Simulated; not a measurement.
# Ba2PdO3, Hartree-Fock: a self-consistent calculation at fixed positions

Program: an electronic-structure code (development build), plane waves with its own PAW datasets. The cell matches entry 1000071 of the Crystallography Open Database, at 1.014 times its volume per atom.

## Input

Lengths are in Å, energies in eV and positions fractional. Keys for the starting density, mixing and convergence are left out.

```yaml
crystal:
  lattice:
    - [0.0, 0.0, 3.854199]
    - [0.0, -4.099143, 0.0]
    - [6.698783, 2.049571, -1.927099]
  atoms:
    - { symbol: Ba, position: [0.3539, 0.3539, 0.7078], spin: 0.0 }
    - { symbol: Ba, position: [0.6461, 0.6461, 0.2922], spin: 0.0 }
    - { symbol: Pd, position: [0.0, 0.0, 0.0], spin: 1.0 }
    - { symbol: O, position: [0.0, 0.5, 0.0], spin: 0.0 }
    - { symbol: O, position: [0.1519, 0.1519, 0.3038], spin: 0.0 }
    - { symbol: O, position: [0.8481, 0.8481, 0.6962], spin: 0.0 }
kpoints:
  mp_grid: { grid: [3, 3, 2], shift: [0, 0, 0] }
magnetization:
  spin_polarized: true
scf:
  occupations: { method: fermi_dirac, width: 0.0109 }
hamiltonian:
  pseudopotentials: { kind: paw }
  xc: hf
basis:
  ecutwfc: 420
```

## Result

The hybrid ran on the mesh above. Its free energy and density were then corrected to a 5×5×3 mesh, by adding the change that a PBE run showed between the two meshes.

- Free energy: -20362.7433 eV per cell, -3393.7906 eV per atom (its zero depends on the PAW datasets)
- Valence electrons: 56
- k-points at the start of the run: 10
- Spin: collinear, with every site's spin moment under 0.01 μB

Electrons near each atom are the smooth valence density's integral over a sphere (radii in Å: Ba 1.40, Pd 1.40, O 0.95). The spheres may overlap, only waves up to 11 Å⁻¹ are summed, and the values aren't ionic charges.

| Atom | Electrons |
|---|---|
| Ba 1 | 7.34 |
| Ba 2 | 7.34 |
| Pd 3 | 17.47 |
| O 4 | 5.84 |
| O 5 | 5.78 |
| O 6 | 5.78 |

Long-wave Fourier components of the smooth valence density, as its integral over the cell times exp(-iG·r), in electrons:

| h k l | d, Å | Re | Im |
|---|---|---|---|
| 0 0 1 | 6.699 | 14.1 | 0.00 |
| 0 1 0 | 3.920 | 8.30 | 0.00 |
| 0 1 -1 | 3.920 | 8.30 | 0.00 |
| 1 0 0 | 3.704 | 18.7 | 0.00 |
| 1 0 -1 | 3.704 | 18.7 | 0.00 |
| 0 0 2 | 3.349 | 2.40 | 0.00 |
| 0 1 1 | 3.020 | 4.31 | 0.00 |
| 0 1 -2 | 3.020 | 4.31 | 0.00 |
| 1 0 1 | 2.918 | 13.0 | 0.00 |
| 1 0 -2 | 2.918 | 13.0 | 0.00 |
| 1 1 -1 | 2.808 | 21.4 | 0.00 |
| 1 -1 0 | 2.808 | 21.4 | 0.00 |
| 1 1 0 | 2.590 | 1.83 | 0.00 |
| 1 1 -2 | 2.590 | 1.83 | 0.00 |

This state isn't known to be the ground state.
